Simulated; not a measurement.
# Sm2P2, r2SCAN: a self-consistent calculation at fixed positions

Program: an electronic-structure code (development build), plane waves with its own PAW datasets. The cell is a known structure type with other elements put in, at an estimated volume. It was generated, and needn't be a real material.

## Input

Lengths are in Å, energies in eV and positions fractional. Keys for the starting density, mixing and convergence are left out.

```yaml
crystal:
  lattice:
    - [2.86278418, 2.86278418, 0.0]
    - [-2.86278418, 2.86278418, 0.0]
    - [0.0, 0.0, 5.72556837]
  atoms:
    - { symbol: Sm, position: [0.0, 0.0, 0.0], spin: 5.0 }
    - { symbol: Sm, position: [0.5, 0.5, 0.5], spin: -5.0 }
    - { symbol: P, position: [0.0, 0.0, 0.5] }
    - { symbol: P, position: [0.5, 0.5, 0.0] }
kpoints:
  mp_grid: { grid: [5, 5, 3], shift: [0.5, 0.5, 0.5] }
magnetization:
  spin_polarized: true
scf:
  occupations: { method: fermi_dirac }
hamiltonian:
  pseudopotentials: { kind: paw }
  xc: r2scan
basis:
  ecutwfc: 500
```

## Result

- Free energy: -18040.6879 eV per cell, -4510.1720 eV per atom (its zero depends on the PAW datasets)
- Energy extrapolated to zero smearing: -18040.6488 eV per cell
- Valence electrons: 42
- k-points at the start of the run: 38 (the crystal's symmetry wasn't imposed)
- Spin: collinear
- Total spin moment of the cell: about 0.0 μB

Electrons near each atom are the smooth valence density's integral over a sphere (radii in Å: Sm 1.40, P 1.39). The spheres may overlap, only waves up to 11 Å⁻¹ are summed, and the values aren't ionic charges. The spin moments are the program's own, from other spheres that don't overlap.

| Atom | Electrons | Spin moment, μB |
|---|---|---|
| Sm 1 | 13.68 | 5.19 |
| Sm 2 | 13.68 | -5.19 |
| P 3 | 4.66 | 0.05 |
| P 4 | 4.66 | -0.05 |

Long-wave Fourier components of the smooth valence density, as its integral over the cell times exp(-iG·r), in electrons:

| h k l | d, Å | Re | Im |
|---|---|---|---|
| 0 1 1 | 3.306 | 14.3 | 0.00 |
| 0 1 -1 | 3.306 | 14.3 | 0.00 |
| 1 0 1 | 3.306 | 14.3 | 0.00 |
| 1 0 -1 | 3.306 | 14.3 | 0.00 |
| 0 0 2 | 2.863 | 19.8 | 0.00 |
| 1 1 0 | 2.863 | 19.8 | 0.00 |
| 1 -1 0 | 2.863 | 19.8 | 0.00 |
| 1 1 2 | 2.024 | 11.0 | 0.00 |
| 1 1 -2 | 2.024 | 11.0 | 0.00 |
| 1 -1 2 | 2.024 | 11.0 | 0.00 |
| 1 -1 -2 | 2.024 | 11.0 | 0.00 |
| 0 2 0 | 2.024 | 11.0 | 0.00 |
| 2 0 0 | 2.024 | 11.0 | 0.00 |
| 0 1 3 | 1.726 | 7.75 | 0.00 |

This state isn't known to be the ground state. An open f shell has many self-consistent states, and a run often ends in a higher one.
